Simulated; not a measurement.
# Fe2, PBE: a self-consistent calculation at fixed positions

Program: an electronic-structure code (development build), plane waves with its own PAW datasets. The cell is a known structure type with other elements put in, at an estimated volume. It was generated, and needn't be a real material.

## Input

Lengths are in Å, energies in eV and positions fractional. Keys for the starting density, mixing and convergence are left out.

```yaml
crystal:
  lattice:
    - [2.5108452, 0.0, 0.0]
    - [-1.2554226, 2.17445573, 0.0]
    - [0.0, 0.0, 4.06756923]
  atoms:
    - { symbol: Fe, position: [0.333333333, 0.666666667, 0.25], spin: 3.43, spin_axis: [0.0, 0.0, 1.0] }
    - { symbol: Fe, position: [0.666666667, 0.333333333, 0.75], spin: 3.43, spin_axis: [0.86603, 0.0, -0.5] }
kpoints:
  mp_grid: { grid: [8, 8, 5], shift: [0.0, 0.0, 0.5] }
magnetization:
  noncollinear: true
  spin_orbit: false
scf:
  occupations: { method: fermi_dirac, width: 0.0283 }
hamiltonian:
  pseudopotentials: { kind: paw }
  xc: pbe
basis:
  ecutwfc: 420
```

## Result

The moments were held by a constraint that the input above leaves out: spin_locking {"lock_directions": true}.

- Free energy: -8960.6750 eV per cell, -4480.3375 eV per atom (its zero depends on the PAW datasets)
- Energy extrapolated to zero smearing: -8960.6708 eV per cell
- Valence electrons: 32
- k-points at the start of the run: 30
- Spin: spinor wavefunctions
- Total spin moment of the cell: about (1.0, 0.0, 0.6) μB

Electrons near each atom are the smooth valence density's integral over a sphere (radii in Å: Fe 1.40). The spheres may overlap, only waves up to 11 Å⁻¹ are summed, and the values aren't ionic charges. The spin moments are the program's own, under a smooth weight round each atom that overlaps its neighbours', so an atom can show some of a neighbour's spin and they needn't add up to the total.

| Atom | Electrons | Spin moment (x, y, z), μB |
|---|---|---|
| Fe 1 | 16.15 | 0.01, 0.00, 1.17 |
| Fe 2 | 16.15 | 1.02, 0.00, -0.58 |

Long-wave Fourier components of the smooth valence density, as its integral over the cell times exp(-iG·r), in electrons:

| h k l | d, Å | Re | Im |
|---|---|---|---|
| 1 0 0 | 2.175 | -9.01 | 0.00 |
| 1 -1 0 | 2.175 | -9.01 | 0.00 |
| 0 1 0 | 2.175 | -9.01 | 0.00 |
| 0 0 2 | 2.034 | -17.0 | 0.00 |
| 0 1 1 | 1.918 | 13.8 | 0.00 |
| 0 1 -1 | 1.918 | -13.8 | 0.00 |
| 1 0 1 | 1.918 | -13.8 | 0.00 |
| 1 0 -1 | 1.918 | 13.8 | 0.00 |
| 1 -1 1 | 1.918 | 13.8 | 0.00 |
| 1 -1 -1 | 1.918 | -13.8 | 0.00 |
| 1 0 2 | 1.485 | 5.83 | 0.00 |
| 1 0 -2 | 1.485 | 5.83 | 0.00 |
| 1 -1 2 | 1.485 | 5.83 | 0.00 |
| 1 -1 -2 | 1.485 | 5.83 | 0.00 |
